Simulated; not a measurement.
# ReO6Sr2Gd, PBE: a self-consistent calculation at fixed positions

Program: an electronic-structure code (development build), plane waves with its own PAW datasets. The cell is a known structure type with other elements put in, at an estimated volume. It was generated, and needn't be a real material.

## Input

Lengths are in Å, energies in eV and positions fractional. Keys for the starting density, mixing and convergence are left out.

```yaml
crystal:
  lattice:
    - [0.0, 4.08551488, 4.08551488]
    - [4.08551488, 0.0, 4.08551488]
    - [4.08551488, 4.08551488, 0.0]
  atoms:
    - { symbol: Re, position: [0.0, 0.0, 0.0], spin: 2.0 }
    - { symbol: O, position: [0.75, 0.25, 0.25] }
    - { symbol: O, position: [0.25, 0.75, 0.25] }
    - { symbol: O, position: [0.25, 0.75, 0.75] }
    - { symbol: O, position: [0.75, 0.25, 0.75] }
    - { symbol: O, position: [0.25, 0.25, 0.75] }
    - { symbol: O, position: [0.75, 0.75, 0.25] }
    - { symbol: Sr, position: [0.25, 0.25, 0.25] }
    - { symbol: Sr, position: [0.75, 0.75, 0.75] }
    - { symbol: Gd, position: [0.5, 0.5, 0.5], spin: -7.0 }
kpoints:
  mp_grid: { grid: [4, 4, 4], shift: [0.0, 0.0, 0.0] }
magnetization:
  spin_polarized: true
scf:
  occupations: { method: fermi_dirac }
hamiltonian:
  pseudopotentials: { kind: paw }
  xc: pbe
basis:
  ecutwfc: 420
```

## Result

- Free energy: -30701.7499 eV per cell, -3070.1750 eV per atom (its zero depends on the PAW datasets)
- Energy extrapolated to zero smearing: -30701.6942 eV per cell
- Valence electrons: 89
- k-points at the start of the run: 8
- Spin: collinear
- Total spin moment of the cell: about -5.1 μB

Electrons near each atom are the smooth valence density's integral over a sphere (radii in Å: Re 1.40, O 0.95, Sr 1.40, Gd 1.40). The spheres may overlap, only waves up to 11 Å⁻¹ are summed, and the values aren't ionic charges. The spin moments are the program's own, from other spheres that don't overlap.

| Atom | Electrons | Spin moment, μB |
|---|---|---|
| Re 1 | 13.88 | 0.84 |
| O 2 | 5.74 | 0.03 |
| O 3 | 5.74 | 0.03 |
| O 4 | 5.74 | 0.03 |
| O 5 | 5.74 | 0.03 |
| O 6 | 5.74 | 0.03 |
| O 7 | 5.74 | 0.03 |
| Sr 8 | 7.98 | 0.01 |
| Sr 9 | 7.98 | 0.01 |
| Gd 10 | 16.89 | -6.50 |

Long-wave Fourier components of the smooth valence density, as its integral over the cell times exp(-iG·r), in electrons:

| h k l | d, Å | Re | Im |
|---|---|---|---|
| 0 0 1 | 4.718 | -2.76 | 0.00 |
| 0 1 0 | 4.718 | -2.76 | 0.00 |
| 1 0 0 | 4.718 | -2.76 | 0.00 |
| 1 1 1 | 4.718 | -2.76 | 0.00 |
| 0 1 1 | 4.085 | 21.5 | 0.00 |
| 1 0 1 | 4.085 | 21.5 | 0.00 |
| 1 1 0 | 4.085 | 21.5 | 0.00 |
| 0 1 -1 | 2.889 | 17.9 | 0.00 |
| 1 0 -1 | 2.889 | 17.9 | 0.00 |
| 1 1 2 | 2.889 | 17.9 | 0.00 |
| 1 2 1 | 2.889 | 17.9 | 0.00 |
| 1 -1 0 | 2.889 | 17.9 | 0.00 |
| 2 1 1 | 2.889 | 17.9 | 0.00 |
| 0 1 2 | 2.464 | -2.29 | 0.00 |

This state isn't known to be the ground state.
